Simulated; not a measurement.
# F6CoSn, PBE +U: a self-consistent calculation at fixed positions

Program: an electronic-structure code (development build), plane waves with its own PAW datasets. The cell is strained, with displaced atoms. It was generated, and needn't be a real material.

## Input

Lengths are in Å, energies in eV and positions fractional. Keys for the starting density, mixing and convergence are left out.

```yaml
crystal:
  lattice:
    - [5.102512, 0.027676, 0.050151]
    - [-2.527288, 4.378079, -0.100079]
    - [0.028719, -3.00513, 4.41113]
  atoms:
    - { symbol: F, position: [0.451084, 0.227363, 0.235189] }
    - { symbol: F, position: [0.043174, 0.438797, 0.234235] }
    - { symbol: F, position: [0.77872, 0.753841, 0.269217] }
    - { symbol: F, position: [0.600739, 0.761355, 0.744012] }
    - { symbol: F, position: [0.969877, 0.529464, 0.747194] }
    - { symbol: F, position: [0.212104, 0.175394, 0.74149] }
    - { symbol: Co, position: [0.519319, 0.025524, 0.510893] }
    - { symbol: Sn, position: [0.000378, 0.971393, 0.998813] }
kpoints:
  mp_grid: { grid: [4, 5, 4], shift: [0.5, 0.0, 0.5] }
magnetization:
  spin_polarized: true
scf:
  occupations: { method: fermi_dirac, width: 0.0114 }
hamiltonian:
  pseudopotentials: { kind: paw }
  xc: pbe
  hubbard:
    projectors: all-electron-ortho-atomic
    sites: [{ species: Co, l: d, u_eff: 4.2 }]
basis:
  ecutwfc: 420
```

## Result

- Free energy: -15998.3108 eV per cell, -1999.7889 eV per atom (its zero depends on the PAW datasets)
- Energy extrapolated to zero smearing: -15998.3108 eV per cell
- Valence electrons: 73
- k-points at the start of the run: 40
- Spin: collinear
- Total spin moment of the cell: about 3.0 μB

Electrons near each atom are the smooth valence density's integral over a sphere (radii in Å: F 0.96, Co 1.39, Sn 1.40). The spheres may overlap, only waves up to 11 Å⁻¹ are summed, and the values aren't ionic charges. The spin moments are the program's own, from other spheres that don't overlap.

| Atom | Electrons | Spin moment, μB |
|---|---|---|
| F 1 | 6.70 | 0.02 |
| F 2 | 6.73 | 0.01 |
| F 3 | 6.65 | 0.02 |
| F 4 | 6.75 | 0.01 |
| F 5 | 6.79 | 0.02 |
| F 6 | 6.69 | 0.02 |
| Co 7 | 15.62 | 2.66 |
| Sn 8 | 13.02 | 0.00 |

Eigenvalues of the Hubbard occupation matrices (spin up; spin down):

- Co 7 3d: 1.00 1.00 1.00 1.00 1.00; 0.02 0.06 0.08 1.00 1.00

Long-wave Fourier components of the smooth valence density, as the integral over the cell of the density times exp(-iG·r), in electrons:

| h k l | d, Å | Re | Im |
|---|---|---|---|
| 0 0 1 | 4.359 | -4.18 | 1.12 |
| 0 1 -1 | 4.206 | -0.62 | -0.39 |
| 1 0 0 | 4.198 | -0.20 | 3.03 |
| 1 -1 0 | 4.118 | 1.69 | -4.05 |
| 1 -1 1 | 3.705 | 16.4 | -0.81 |
| 1 0 -1 | 3.669 | 18.8 | -3.00 |
| 0 1 0 | 3.587 | 14.8 | -0.96 |
| 0 1 -2 | 2.667 | 27.6 | 0.58 |
| 1 0 1 | 2.631 | 21.4 | -1.77 |
| 1 -1 -1 | 2.579 | 21.0 | -1.32 |
| 1 1 -1 | 2.551 | 6.36 | -0.63 |
| 2 -1 0 | 2.551 | 5.78 | 1.40 |
| 1 -2 1 | 2.526 | 4.95 | 4.03 |
| 1 -1 2 | 2.282 | -8.61 | 2.33 |

This state isn't known to be the ground state.
